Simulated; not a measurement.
# Cs4Ge2As4, PBE: a self-consistent calculation at fixed positions

Program: an electronic-structure code (development build), plane waves with its own PAW datasets. The cell is a known structure type with other elements put in, then strained and with its atoms displaced. It was generated, and needn't be a real material.

## Input

Lengths are in Å, energies in eV and positions fractional. Keys for the starting density, mixing and convergence are left out.

```yaml
crystal:
  lattice:
    - [-0.045312, -0.041958, 6.891292]
    - [7.305573, -3.796597, 3.421219]
    - [7.405011, 3.899186, -3.516738]
  atoms:
    - { symbol: Cs, position: [0.31001, 0.023456, 0.692874] }
    - { symbol: Cs, position: [0.667473, 0.01015, 0.25937] }
    - { symbol: Cs, position: [0.13371, 0.682804, 0.062678] }
    - { symbol: Cs, position: [0.887608, 0.299493, 0.004827] }
    - { symbol: Ge, position: [0.255462, 0.477449, 0.502885] }
    - { symbol: Ge, position: [0.78967, 0.493168, 0.524338] }
    - { symbol: As, position: [0.342565, 0.765413, 0.414004] }
    - { symbol: As, position: [0.684076, 0.234629, 0.562952] }
    - { symbol: As, position: [0.187825, 0.406321, 0.778728] }
    - { symbol: As, position: [0.840378, 0.599034, 0.236478] }
kpoints:
  mp_grid: { grid: [4, 3, 3], shift: [0.0, 0.5, 0.0] }
magnetization:
  spin_polarized: false
scf:
  occupations: { method: fermi_dirac }
  lower_state_search: "off"
hamiltonian:
  pseudopotentials: { kind: paw }
  xc: pbe
basis:
  ecutwfc: 420
```

## Result

- Free energy: -50700.7483 eV per cell, -5070.0748 eV per atom (its zero depends on the PAW datasets)
- Energy extrapolated to zero smearing: -50700.7409 eV per cell
- Valence electrons: 124
- k-points at the start of the run: 19
- Spin: not polarised

Electrons near each atom are the smooth valence density's integral over a sphere (radii in Å: Cs 1.40, Ge 1.40, As 1.40). The spheres may overlap, only waves up to 11 Å⁻¹ are summed, and the values aren't ionic charges.

| Atom | Electrons |
|---|---|
| Cs 1 | 6.70 |
| Cs 2 | 6.70 |
| Cs 3 | 6.70 |
| Cs 4 | 6.68 |
| Ge 5 | 12.87 |
| Ge 6 | 12.90 |
| As 7 | 13.94 |
| As 8 | 13.95 |
| As 9 | 14.06 |
| As 10 | 14.08 |

Long-wave Fourier components of the smooth valence density, as its integral over the cell times exp(-iG·r), in electrons:

| h k l | d, Å | Re | Im |
|---|---|---|---|
| 0 1 1 | 7.354 | 43.6 | 0.41 |
| 0 0 1 | 6.828 | -35.9 | -3.11 |
| 0 1 0 | 6.750 | -36.6 | -3.62 |
| 1 0 -1 | 6.271 | -0.66 | -0.09 |
| 1 1 0 | 6.209 | -6.33 | 1.02 |
| 1 1 -1 | 5.152 | -7.74 | 3.76 |
| 1 0 0 | 5.090 | 5.44 | -1.36 |
| 1 0 -2 | 4.258 | -24.7 | 6.76 |
| 1 -1 -1 | 4.186 | 23.5 | -4.01 |
| 1 1 1 | 4.185 | -18.3 | 1.68 |
| 1 2 0 | 4.182 | 29.1 | -3.75 |
| 0 1 2 | 4.155 | -25.7 | -5.10 |
| 0 2 1 | 4.102 | -28.9 | 2.00 |
| 1 -1 -2 | 4.019 | 0.15 | -1.62 |

This state isn't known to be the ground state.
